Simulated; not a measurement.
# Bi4S4Cl4, r2SCAN: a self-consistent calculation at fixed positions

Program: an electronic-structure code (development build), plane waves with its own PAW datasets. The cell is a known structure type with other elements put in, then strained and with its atoms displaced. It was generated, and needn't be a real material.

## Input

Lengths are in Å, energies in eV and positions fractional. Keys for the starting density, mixing and convergence are left out.

```yaml
crystal:
  lattice:
    - [8.125503, 0.236859, -0.060143]
    - [0.286476, 9.156389, -0.172292]
    - [-0.030072, -0.071226, 3.916766]
  atoms:
    - { symbol: Bi, position: [0.133066, 0.131663, 0.26182] }
    - { symbol: Bi, position: [0.862963, 0.861123, 0.733814] }
    - { symbol: Bi, position: [0.637664, 0.367855, 0.251951] }
    - { symbol: Bi, position: [0.356001, 0.631488, 0.743506] }
    - { symbol: S, position: [0.798074, 0.047258, 0.253621] }
    - { symbol: S, position: [0.199435, 0.966995, 0.751166] }
    - { symbol: S, position: [0.292354, 0.45335, 0.259146] }
    - { symbol: S, position: [0.70605, 0.543999, 0.752994] }
    - { symbol: Cl, position: [0.492921, 0.817161, 0.271052] }
    - { symbol: Cl, position: [0.527619, 0.186751, 0.720515] }
    - { symbol: Cl, position: [0.983791, 0.68175, 0.238216] }
    - { symbol: Cl, position: [0.015363, 0.332337, 0.75495] }
kpoints:
  mp_grid: { grid: [3, 2, 5], shift: [0.5, 0.0, 0.5] }
magnetization:
  spin_polarized: false
scf:
  occupations: { method: fermi_dirac }
  lower_state_search: "off"
hamiltonian:
  pseudopotentials: { kind: paw }
  xc: r2scan
basis:
  ecutwfc: 500
```

## Result

- Free energy: -57608.3021 eV per cell, -4800.6918 eV per atom (its zero depends on the PAW datasets)
- Energy extrapolated to zero smearing: -57608.3020 eV per cell
- Valence electrons: 112
- k-points at the start of the run: 16
- Spin: not polarised

Electrons near each atom are the smooth valence density's integral over a sphere (radii in Å: Bi 1.40, S 1.32, Cl 1.28). The spheres may overlap, only waves up to 11 Å⁻¹ are summed, and the values aren't ionic charges.

| Atom | Electrons |
|---|---|
| Bi 1 | 12.70 |
| Bi 2 | 12.62 |
| Bi 3 | 12.65 |
| Bi 4 | 12.63 |
| S 5 | 5.32 |
| S 6 | 5.40 |
| S 7 | 5.31 |
| S 8 | 5.31 |
| Cl 9 | 6.21 |
| Cl 10 | 6.24 |
| Cl 11 | 6.25 |
| Cl 12 | 6.23 |

Long-wave Fourier components of the smooth valence density, as its integral over the cell times exp(-iG·r), in electrons:

| h k l | d, Å | Re | Im |
|---|---|---|---|
| 0 1 0 | 9.140 | -1.10 | -0.03 |
| 1 0 0 | 8.114 | 1.14 | 0.76 |
| 1 1 0 | 6.257 | 16.8 | 0.71 |
| 1 -1 0 | 5.895 | 16.5 | -0.14 |
| 0 2 0 | 4.570 | -3.41 | 0.06 |
| 1 2 0 | 4.088 | -20.7 | -1.95 |
| 2 0 0 | 4.057 | -0.38 | -1.56 |
| 0 0 1 | 3.914 | -3.44 | -0.03 |
| 1 -2 0 | 3.883 | 21.4 | -1.02 |
| 2 1 0 | 3.793 | -28.8 | -0.99 |
| 0 1 -1 | 3.647 | 13.9 | 0.86 |
| 2 -1 0 | 3.628 | 29.3 | -0.42 |
| 0 1 1 | 3.552 | -16.4 | -0.64 |
| 1 0 -1 | 3.544 | 0.68 | -0.15 |

This state isn't known to be the ground state.
